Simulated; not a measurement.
# In4Au2Ti2, PBE: a self-consistent calculation at fixed positions

Program: an electronic-structure code (development build), plane waves with its own PAW datasets. The cell is a known structure type with other elements put in, at an estimated volume. It was generated, and needn't be a real material.

## Input

Lengths are in Å, energies in eV and positions fractional. Keys for the starting density, mixing and convergence are left out.

```yaml
crystal:
  lattice:
    - [4.39095, 0.0, 0.0]
    - [2.195475, -5.184999, 0.0]
    - [0.0, 0.0, -7.068107]
  atoms:
    - { symbol: In, position: [0.36364, 0.27272, 0.94763] }
    - { symbol: In, position: [0.63636, 0.72728, 0.44763] }
    - { symbol: In, position: [0.63636, 0.72728, 0.05237] }
    - { symbol: In, position: [0.36364, 0.27272, 0.55237] }
    - { symbol: Au, position: [0.78946, 0.42108, 0.75] }
    - { symbol: Au, position: [0.21054, 0.57892, 0.25] }
    - { symbol: Ti, position: [0.07593, 0.84814, 0.75] }
    - { symbol: Ti, position: [0.92407, 0.15186, 0.25] }
kpoints:
  mp_grid: { grid: [5, 4, 3], shift: [0.5, 0.5, 0.5] }
magnetization:
  spin_polarized: false
scf:
  occupations: { method: fermi_dirac }
  lower_state_search: "off"
hamiltonian:
  pseudopotentials: { kind: paw }
  xc: pbe
basis:
  ecutwfc: 420
```

## Result

- Free energy: -53688.9252 eV per cell, -6711.1156 eV per atom (its zero depends on the PAW datasets)
- Energy extrapolated to zero smearing: -53688.7724 eV per cell
- Valence electrons: 114
- k-points at the start of the run: 20
- Spin: not polarised

Electrons near each atom are the smooth valence density's integral over a sphere (radii in Å: In 1.40, Au 1.40, Ti 1.40). The spheres may overlap, only waves up to 11 Å⁻¹ are summed, and the values aren't ionic charges.

| Atom | Electrons |
|---|---|
| In 1 | 11.67 |
| In 2 | 11.67 |
| In 3 | 11.67 |
| In 4 | 11.67 |
| Au 5 | 18.10 |
| Au 6 | 18.10 |
| Ti 7 | 10.53 |
| Ti 8 | 10.53 |

Long-wave Fourier components of the smooth valence density, as its integral over the cell times exp(-iG·r), in electrons:

| h k l | d, Å | Re | Im |
|---|---|---|---|
| 0 1 0 | 5.185 | -22.6 | 0.00 |
| 0 1 1 | 4.181 | 11.5 | 0.00 |
| 0 1 -1 | 4.181 | -11.5 | 0.00 |
| 1 0 0 | 4.043 | -1.81 | 0.00 |
| 1 1 0 | 4.043 | -1.81 | 0.00 |
| 0 0 2 | 3.534 | -15.6 | 0.00 |
| 1 0 1 | 3.510 | -9.89 | 0.00 |
| 1 0 -1 | 3.510 | 9.89 | 0.00 |
| 1 1 1 | 3.510 | 9.89 | 0.00 |
| 1 1 -1 | 3.510 | -9.89 | 0.00 |
| 0 1 2 | 2.920 | 8.67 | 0.00 |
| 0 1 -2 | 2.920 | 8.67 | 0.00 |
| 1 2 0 | 2.716 | 10.7 | 0.00 |
| 1 -1 0 | 2.716 | 10.7 | 0.00 |

This state isn't known to be the ground state.
